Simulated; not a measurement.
# S4Ru2H2, r2SCAN: a self-consistent calculation at fixed positions

Program: an electronic-structure code (development build), plane waves with its own PAW datasets. The cell is a known structure type with other elements put in, at an estimated volume. It was generated, and needn't be a real material.

## Input

Lengths are in Å, energies in eV and positions fractional. Keys for the starting density, mixing and convergence are left out.

```yaml
crystal:
  lattice:
    - [3.7421736, 0.0, 0.0]
    - [1.8710873, -7.59369727, 0.0]
    - [0.0, 0.0, -4.70201727]
  atoms:
    - { symbol: S, position: [0.074, 0.852, 0.718] }
    - { symbol: S, position: [0.926, 0.148, 0.218] }
    - { symbol: S, position: [0.294, 0.412, 0.736] }
    - { symbol: S, position: [0.706, 0.588, 0.236] }
    - { symbol: Ru, position: [0.678, 0.644, 0.75] }
    - { symbol: Ru, position: [0.322, 0.356, 0.25] }
    - { symbol: H, position: [0.523, 0.954, 0.542] }
    - { symbol: H, position: [0.477, 0.046, 0.042] }
kpoints:
  mp_grid: { grid: [5, 3, 4], shift: [0.0, 0.0, 0.5] }
magnetization:
  spin_polarized: false
scf:
  occupations: { method: fermi_dirac }
  lower_state_search: "off"
hamiltonian:
  pseudopotentials: { kind: paw }
  xc: r2scan
basis:
  ecutwfc: 500
```

## Result

- Free energy: -15432.7457 eV per cell, -1929.0932 eV per atom (its zero depends on the PAW datasets)
- Energy extrapolated to zero smearing: -15432.6311 eV per cell
- Valence electrons: 58
- k-points at the start of the run: 16
- Spin: not polarised

Electrons near each atom are the smooth valence density's integral over a sphere (radii in Å: S 1.32, Ru 1.40, H 0.66). The spheres may overlap, only waves up to 11 Å⁻¹ are summed, and the values aren't ionic charges.

| Atom | Electrons |
|---|---|
| S 1 | 5.13 |
| S 2 | 5.13 |
| S 3 | 5.40 |
| S 4 | 5.40 |
| Ru 5 | 15.08 |
| Ru 6 | 15.08 |
| H 7 | 0.42 |
| H 8 | 0.42 |

Long-wave Fourier components of the smooth valence density, as its integral over the cell times exp(-iG·r), in electrons:

| h k l | d, Å | Re | Im |
|---|---|---|---|
| 0 1 0 | 7.594 | -19.0 | 0.00 |
| 0 1 1 | 3.998 | -20.5 | -1.19 |
| 0 1 -1 | 3.998 | 20.5 | -1.19 |
| 0 2 0 | 3.797 | -3.12 | 0.00 |
| 1 0 0 | 3.634 | -6.81 | 0.00 |
| 1 1 0 | 3.634 | -6.81 | 0.00 |
| 1 2 0 | 3.009 | 22.5 | 0.00 |
| 1 -1 0 | 3.009 | 22.5 | 0.00 |
| 0 2 1 | 2.954 | 9.23 | -1.90 |
| 0 2 -1 | 2.954 | -9.23 | -1.90 |
| 1 0 1 | 2.875 | -10.0 | 0.69 |
| 1 0 -1 | 2.875 | 10.0 | 0.69 |
| 1 1 1 | 2.875 | 10.0 | -0.69 |
| 1 1 -1 | 2.875 | -10.0 | -0.69 |

This state isn't known to be the ground state.
